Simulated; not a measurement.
# Au2RbKSe2, PBE: a self-consistent calculation at fixed positions

Program: an electronic-structure code (development build), plane waves with its own PAW datasets. The cell is a crystal's, with a point defect. It was generated, and needn't be a real material.

## Input

Lengths are in Å, energies in eV and positions fractional. Keys for the starting density, mixing and convergence are left out.

```yaml
crystal:
  lattice:
    - [3.390297, 4.160966, 0.006459]
    - [3.403408, -4.171638, 0.014299]
    - [-0.020642, 0.006345, -6.738306]
  atoms:
    - { symbol: Au, position: [0.002896, 0.004703, 0.012967] }
    - { symbol: Au, position: [0.973682, 0.992755, 0.503134] }
    - { symbol: Rb, position: [0.362222, 0.600948, 0.759921] }
    - { symbol: K, position: [0.637573, 0.363721, 0.259711] }
    - { symbol: Se, position: [0.764223, 0.203576, 0.754228] }
    - { symbol: Se, position: [0.16478, 0.782903, 0.257203] }
kpoints:
  mp_grid: { grid: [4, 4, 3], shift: [0.5, 0.5, 0.5] }
magnetization:
  spin_polarized: false
scf:
  occupations: { method: cold, width: 0.0185 }
  lower_state_search: "off"
hamiltonian:
  pseudopotentials: { kind: paw }
  xc: pbe
basis:
  ecutwfc: 420
```

## Result

- Free energy: -42046.1924 eV per cell, -7007.6987 eV per atom (its zero depends on the PAW datasets)
- Energy extrapolated to zero smearing: -42046.1924 eV per cell
- Valence electrons: 88
- k-points at the start of the run: 24
- Spin: not polarised

Electrons near each atom are the smooth valence density's integral over a sphere (radii in Å: Au 1.40, Rb 1.40, K 1.40, Se 1.40). The spheres may overlap, only waves up to 11 Å⁻¹ are summed, and the values aren't ionic charges.

| Atom | Electrons |
|---|---|
| Au 1 | 17.93 |
| Au 2 | 17.94 |
| Rb 3 | 7.46 |
| K 4 | 7.82 |
| Se 5 | 15.13 |
| Se 6 | 15.32 |

Long-wave Fourier components of the smooth valence density, as its integral over the cell times exp(-iG·r), in electrons:

| h k l | d, Å | Re | Im |
|---|---|---|---|
| 0 0 1 | 6.738 | -0.34 | -1.30 |
| 0 1 0 | 5.274 | 29.1 | -0.87 |
| 1 0 0 | 5.257 | 31.5 | 4.61 |
| 1 -1 0 | 4.166 | 6.88 | -2.57 |
| 0 1 -1 | 4.165 | -16.9 | -1.17 |
| 1 0 -1 | 4.152 | 14.8 | 3.56 |
| 0 1 1 | 4.141 | 16.7 | -1.81 |
| 1 0 1 | 4.138 | -14.9 | -8.35 |
| 1 -1 1 | 3.547 | -23.0 | -2.23 |
| 1 -1 -1 | 3.541 | 23.4 | 1.61 |
| 1 1 0 | 3.397 | 58.0 | 9.20 |
| 0 0 2 | 3.369 | -8.18 | 0.37 |
| 1 1 -1 | 3.041 | -0.26 | -1.71 |
| 1 1 1 | 3.026 | 0.19 | -4.39 |

This state isn't known to be the ground state.
